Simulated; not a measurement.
# Tl2Na2, a composed functional: a self-consistent calculation at fixed positions

Program: an electronic-structure code (development build), plane waves with its own PAW datasets. The cell is a known structure type with other elements put in, at an estimated volume, with no exact symmetry. It was generated, and needn't be a real material.

## Input

Lengths are in Å, energies in eV and positions fractional. Keys for the starting density, mixing and convergence are left out.

```yaml
crystal:
  lattice:
    - [0.01303475, 3.62978608, 3.59977699]
    - [3.61722783, 7.513e-05, 3.61273759]
    - [3.59967615, 3.62519401, 0.01762682]
  atoms:
    - { symbol: Tl, position: [0.520657, 0.505975, 0.494423] }
    - { symbol: Tl, position: [0.764422, 0.754485, 0.740567] }
    - { symbol: Na, position: [0.986609, 0.98228, 0.005391] }
    - { symbol: Na, position: [0.251407, 0.273669, 0.248548] }
kpoints:
  mp_grid: { grid: [4, 4, 4], shift: [0.5, 0.0, 0.5] }
magnetization:
  spin_polarized: false
scf:
  occupations: { method: fermi_dirac }
  lower_state_search: "off"
hamiltonian:
  pseudopotentials: { kind: paw }
  xc:
    exchange: { pbe: { weight: 1.0, kappa: 1.138, mu: 0.1517 } }
    correlation: lyp
basis:
  ecutwfc: 420
```

## Result

- Free energy: -25596.4080 eV per cell, -6399.1020 eV per atom (its zero depends on the PAW datasets)
- Energy extrapolated to zero smearing: -25596.3932 eV per cell
- Valence electrons: 44
- k-points at the start of the run: 32
- Spin: not polarised

Electrons near each atom are the smooth valence density's integral over a sphere (radii in Å: Tl 1.40, Na 1.40). The spheres may overlap, only waves up to 11 Å⁻¹ are summed, and the values aren't ionic charges.

| Atom | Electrons |
|---|---|
| Tl 1 | 11.38 |
| Tl 2 | 11.38 |
| Na 3 | 8.35 |
| Na 4 | 8.34 |

Long-wave Fourier components of the smooth valence density, as its integral over the cell times exp(-iG·r), in electrons:

| h k l | d, Å | Re | Im |
|---|---|---|---|
| 1 1 1 | 4.179 | -1.25 | 0.57 |
| 0 1 0 | 4.179 | -2.65 | 3.02 |
| 1 0 0 | 4.159 | -0.94 | 3.54 |
| 0 0 1 | 4.152 | -2.23 | 1.16 |
| 1 0 1 | 3.627 | -0.04 | -0.17 |
| 0 1 1 | 3.602 | 0.05 | 1.27 |
| 1 1 0 | 3.597 | -0.11 | 2.11 |
| 1 -1 0 | 2.558 | 23.5 | -0.18 |
| 1 2 1 | 2.556 | 23.0 | -1.59 |
| 2 1 1 | 2.556 | 23.1 | -1.77 |
| 1 1 2 | 2.554 | 23.4 | -0.62 |
| 0 1 -1 | 2.553 | 23.4 | -0.98 |
| 1 0 -1 | 2.534 | 23.2 | -1.12 |
| 2 1 2 | 2.186 | 0.81 | 0.97 |

This state isn't known to be the ground state.
